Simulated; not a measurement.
# Te2AgSbH, a composed functional: a self-consistent calculation at fixed positions

Program: an electronic-structure code (development build), plane waves with its own PAW datasets. The cell is a crystal's, with a point defect. It was generated, and needn't be a real material.

## Input

Lengths are in Å, energies in eV and positions fractional. Keys for the starting density, mixing and convergence are left out.

```yaml
crystal:
  lattice:
    - [4.390948, 0.00727, 0.00183]
    - [-2.189178, 3.796356, -0.005067]
    - [-2.190387, 1.2552, 7.168511]
  atoms:
    - { symbol: Te, position: [0.246052, 0.717736, 0.762281] }
    - { symbol: Te, position: [0.713991, 0.176243, 0.264105] }
    - { symbol: Ag, position: [0.468323, 0.467161, 0.51368] }
    - { symbol: Sb, position: [0.971315, 0.970227, 0.999441] }
    - { symbol: H, position: [0.68561, 0.451453, 0.871022] }
kpoints:
  mp_grid: { grid: [5, 5, 3], shift: [0.5, 0.5, 0.5] }
magnetization:
  spin_polarized: false
scf:
  occupations: { method: gaussian, width: 0.2784 }
  lower_state_search: "off"
hamiltonian:
  pseudopotentials: { kind: paw }
  xc: { exchange: r2scan, correlation: pbesol }
basis:
  ecutwfc: 500
```

## Result

- Free energy: -28143.8039 eV per cell, -5628.7608 eV per atom (its zero depends on the PAW datasets)
- Energy extrapolated to zero smearing: -28143.7607 eV per cell
- Valence electrons: 67
- k-points at the start of the run: 38
- Spin: not polarised

Electrons near each atom are the smooth valence density's integral over a sphere (radii in Å: Te 1.40, Ag 1.40, Sb 1.40, H 0.66). The spheres may overlap, only waves up to 11 Å⁻¹ are summed, and the values aren't ionic charges.

| Atom | Electrons |
|---|---|
| Te 1 | 14.05 |
| Te 2 | 14.05 |
| Ag 3 | 17.89 |
| Sb 4 | 12.85 |
| H 5 | 0.55 |

Long-wave Fourier components of the smooth valence density, as its integral over the cell times exp(-iG·r), in electrons:

| h k l | d, Å | Re | Im |
|---|---|---|---|
| 0 0 1 | 7.171 | -3.67 | 2.19 |
| 1 0 0 | 3.749 | -6.56 | -0.56 |
| 0 1 0 | 3.743 | -2.05 | -0.34 |
| 1 -1 -1 | 3.738 | -5.15 | -1.82 |
| 1 0 -1 | 3.590 | 2.74 | 2.01 |
| 0 0 2 | 3.585 | 2.65 | 2.01 |
| 1 -1 0 | 3.582 | 3.15 | 3.51 |
| 0 1 1 | 3.580 | 2.84 | -2.38 |
| 1 0 1 | 3.107 | 40.3 | 4.19 |
| 0 1 -1 | 3.107 | 38.2 | 13.5 |
| 1 -1 -2 | 3.099 | 40.3 | 1.16 |
| 1 0 -2 | 2.852 | -0.56 | -2.18 |
| 1 -1 1 | 2.849 | -2.62 | 0.53 |
| 0 1 2 | 2.845 | -5.80 | 0.29 |

This state isn't known to be the ground state.
